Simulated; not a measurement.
# TeSc, a composed functional: a self-consistent calculation at fixed positions

Program: an electronic-structure code (development build), plane waves with its own PAW datasets. The cell is a known structure type with other elements put in, at an estimated volume. It was generated, and needn't be a real material.

## Input

Lengths are in Å, energies in eV and positions fractional. Keys for the starting density, mixing and convergence are left out.

```yaml
crystal:
  lattice:
    - [3.606347, 0.0, 0.0]
    - [0.0, 3.606347, 0.0]
    - [0.0, 0.0, 3.606347]
  atoms:
    - { symbol: Te, position: [0.5, 0.5, 0.5] }
    - { symbol: Sc, position: [0.0, 0.0, 0.0] }
kpoints:
  mp_grid: { grid: [5, 5, 5], shift: [0.5, 0.5, 0.5] }
magnetization:
  spin_polarized: false
scf:
  occupations: { method: gaussian, width: 0.0413 }
  lower_state_search: "off"
hamiltonian:
  pseudopotentials: { kind: paw }
  xc: { exchange: r2scan, correlation: pbe }
basis:
  ecutwfc: 500
```

## Result

- Free energy: -9136.9604 eV per cell, -4568.4802 eV per atom (its zero depends on the PAW datasets)
- Energy extrapolated to zero smearing: -9136.9588 eV per cell
- Valence electrons: 27
- k-points at the start of the run: 10
- Spin: not polarised

Electrons near each atom are the smooth valence density's integral over a sphere (radii in Å: Te 1.40, Sc 1.40). The spheres may overlap, only waves up to 11 Å⁻¹ are summed, and the values aren't ionic charges.

| Atom | Electrons |
|---|---|
| Te 1 | 14.28 |
| Sc 2 | 9.41 |

Long-wave Fourier components of the smooth valence density, as its integral over the cell times exp(-iG·r), in electrons:

| h k l | d, Å | Re | Im |
|---|---|---|---|
| 0 0 1 | 3.606 | -3.68 | 0.00 |
| 0 1 0 | 3.606 | -3.68 | 0.00 |
| 1 0 0 | 3.606 | -3.68 | 0.00 |
| 0 1 1 | 2.550 | 13.4 | 0.00 |
| 0 1 -1 | 2.550 | 13.4 | 0.00 |
| 1 0 1 | 2.550 | 13.4 | 0.00 |
| 1 0 -1 | 2.550 | 13.4 | 0.00 |
| 1 1 0 | 2.550 | 13.4 | 0.00 |
| 1 -1 0 | 2.550 | 13.4 | 0.00 |
| 1 1 1 | 2.082 | -1.94 | 0.00 |
| 1 1 -1 | 2.082 | -1.94 | 0.00 |
| 1 -1 1 | 2.082 | -1.94 | 0.00 |
| 1 -1 -1 | 2.082 | -1.94 | 0.00 |
| 0 0 2 | 1.803 | 8.62 | 0.00 |

This state isn't known to be the ground state.
